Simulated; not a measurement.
# Co3Se2Sn2, a composed functional: a self-consistent calculation at fixed positions

Program: an electronic-structure code (development build), plane waves with its own PAW datasets. The cell is a known structure type with other elements put in, at an estimated volume. It was generated, and needn't be a real material.

## Input

Lengths are in Å, energies in eV and positions fractional. Keys for the starting density, mixing and convergence are left out.

```yaml
crystal:
  lattice:
    - [2.753798, 4.769713, 0.0]
    - [-2.753798, 4.769713, 0.0]
    - [0.0, -3.179805, 4.498476]
  atoms:
    - { symbol: Co, position: [0.0, 0.0, 0.5] }
    - { symbol: Co, position: [0.5, 0.0, 0.5] }
    - { symbol: Co, position: [0.0, 0.5, 0.5] }
    - { symbol: Se, position: [0.283, 0.283, 0.849] }
    - { symbol: Se, position: [0.717, 0.717, 0.151] }
    - { symbol: Sn, position: [0.5, 0.5, 0.5] }
    - { symbol: Sn, position: [0.0, 0.0, 0.0] }
kpoints:
  mp_grid: { grid: [2, 2, 2], shift: [0, 0, 0] }
magnetization:
  spin_polarized: false
scf:
  occupations: { method: fermi_dirac }
hamiltonian:
  pseudopotentials: { kind: paw }
  xc: { exchange: pbe, correlation: pbe, exx: { coeff: 0.449 } }
basis:
  ecutwfc: 420
```

## Result

The hybrid ran on the mesh above. Its free energy and density were then corrected to a 4×4×4 mesh, by adding the change that a PBE run showed between the two meshes.

- Free energy: -38372.4417 eV per cell, -5481.7774 eV per atom (its zero depends on the PAW datasets)
- Valence electrons: 111
- k-points at the start of the run: 4
- Spin: not polarised

Electrons near each atom are the smooth valence density's integral over a sphere (radii in Å: Co 1.39, Se 1.40, Sn 1.40). The spheres may overlap, only waves up to 11 Å⁻¹ are summed, and the values aren't ionic charges.

| Atom | Electrons |
|---|---|
| Co 1 | 17.06 |
| Co 2 | 17.06 |
| Co 3 | 17.06 |
| Se 4 | 15.47 |
| Se 5 | 15.47 |
| Sn 6 | 12.12 |
| Sn 7 | 12.08 |

Long-wave Fourier components of the smooth valence density, as its integral over the cell times exp(-iG·r), in electrons:

| h k l | d, Å | Re | Im |
|---|---|---|---|
| 0 0 1 | 4.498 | -29.0 | 0.00 |
| 0 1 0 | 4.497 | 9.28 | 0.00 |
| 1 0 0 | 4.497 | 9.28 | 0.00 |
| 1 1 -1 | 4.497 | 9.28 | 0.00 |
| 0 1 -1 | 3.895 | -17.5 | 0.00 |
| 1 0 -1 | 3.895 | -17.5 | 0.00 |
| 1 1 0 | 3.895 | -17.5 | 0.00 |
| 0 1 1 | 2.754 | 16.7 | 0.00 |
| 1 0 1 | 2.754 | 16.7 | 0.00 |
| 1 1 -2 | 2.754 | 16.7 | 0.00 |
| 1 2 -1 | 2.754 | 23.4 | 0.00 |
| 1 -1 0 | 2.754 | 23.4 | 0.00 |
| 2 1 -1 | 2.754 | 23.4 | 0.00 |
| 0 1 -2 | 2.349 | -4.94 | 0.00 |

This state isn't known to be the ground state.
